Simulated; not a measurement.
# As4B2Rb6, PBE: a self-consistent calculation at fixed positions

Program: an electronic-structure code (development build), plane waves with its own PAW datasets. The cell is a slab in vacuum. It was generated, and needn't be a real material.

## Input

Lengths are in Å, energies in eV and positions fractional. Keys for the starting density, mixing and convergence are left out.

```yaml
crystal:
  lattice:
    - [6.871532, 0.0, 0.0]
    - [0.264659, 6.895019, 0.0]
    - [0.0, 0.0, 17.41646]
  atoms:
    - { symbol: As, position: [0.428655, 0.023868, 0.493799] }
    - { symbol: As, position: [0.408505, 0.966908, 0.079959] }
    - { symbol: As, position: [0.138612, 0.591136, 0.346061] }
    - { symbol: As, position: [0.812175, 0.2815, 0.233035] }
    - { symbol: B, position: [0.232645, 0.790304, 0.024921] }
    - { symbol: B, position: [3.2e-05, 0.414976, 0.294367] }
    - { symbol: Rb, position: [0.347978, 0.075525, 0.289466] }
    - { symbol: Rb, position: [0.878026, 0.169144, 0.02519] }
    - { symbol: Rb, position: [0.633113, 0.569542, 0.430855] }
    - { symbol: Rb, position: [0.878931, 0.75526, 0.144331] }
    - { symbol: Rb, position: [0.914687, 0.05517, 0.413854] }
    - { symbol: Rb, position: [0.358616, 0.471021, 0.167696] }
kpoints:
  mp_grid: { grid: [3, 3, 1], shift: [0.5, 0.5, 0.0] }
magnetization:
  spin_polarized: false
scf:
  occupations: { method: fermi_dirac }
  lower_state_search: "off"
hamiltonian:
  pseudopotentials: { kind: paw }
  xc: pbe
basis:
  ecutwfc: 420
```

## Result

- Free energy: -39338.9293 eV per cell, -3278.2441 eV per atom (its zero depends on the PAW datasets)
- Energy extrapolated to zero smearing: -39338.7363 eV per cell
- Valence electrons: 120
- k-points at the start of the run: 5
- Spin: not polarised

Electrons near each atom are the smooth valence density's integral over a sphere (radii in Å: As 1.40, B 1.15, Rb 1.40). The spheres may overlap, only waves up to 11 Å⁻¹ are summed, and the values aren't ionic charges.

| Atom | Electrons |
|---|---|
| As 1 | 13.67 |
| As 2 | 14.06 |
| As 3 | 14.26 |
| As 4 | 14.15 |
| B 5 | 2.34 |
| B 6 | 2.97 |
| Rb 7 | 7.46 |
| Rb 8 | 7.43 |
| Rb 9 | 7.44 |
| Rb 10 | 7.46 |
| Rb 11 | 7.46 |
| Rb 12 | 7.46 |

Long-wave Fourier components of the smooth valence density, as its integral over the cell times exp(-iG·r), in electrons:

| h k l | d, Å | Re | Im |
|---|---|---|---|
| 0 0 1 | 17.416 | -5.83 | -70.3 |
| 0 0 2 | 8.708 | 6.54 | -0.21 |
| 0 1 0 | 6.895 | 14.9 | -7.15 |
| 1 0 0 | 6.867 | -3.93 | -6.61 |
| 0 1 1 | 6.411 | -2.29 | 5.31 |
| 0 1 -1 | 6.411 | 10.9 | -6.04 |
| 1 0 1 | 6.388 | 1.72 | -4.37 |
| 1 0 -1 | 6.388 | 5.52 | 9.89 |
| 0 0 3 | 5.806 | -3.43 | -19.3 |
| 0 1 2 | 5.406 | 28.3 | -2.91 |
| 0 1 -2 | 5.406 | 29.7 | 22.8 |
| 1 0 2 | 5.392 | -15.8 | 8.89 |
| 1 0 -2 | 5.392 | -21.7 | -18.4 |
| 1 1 0 | 4.962 | -4.61 | -7.76 |

This state isn't known to be the ground state.
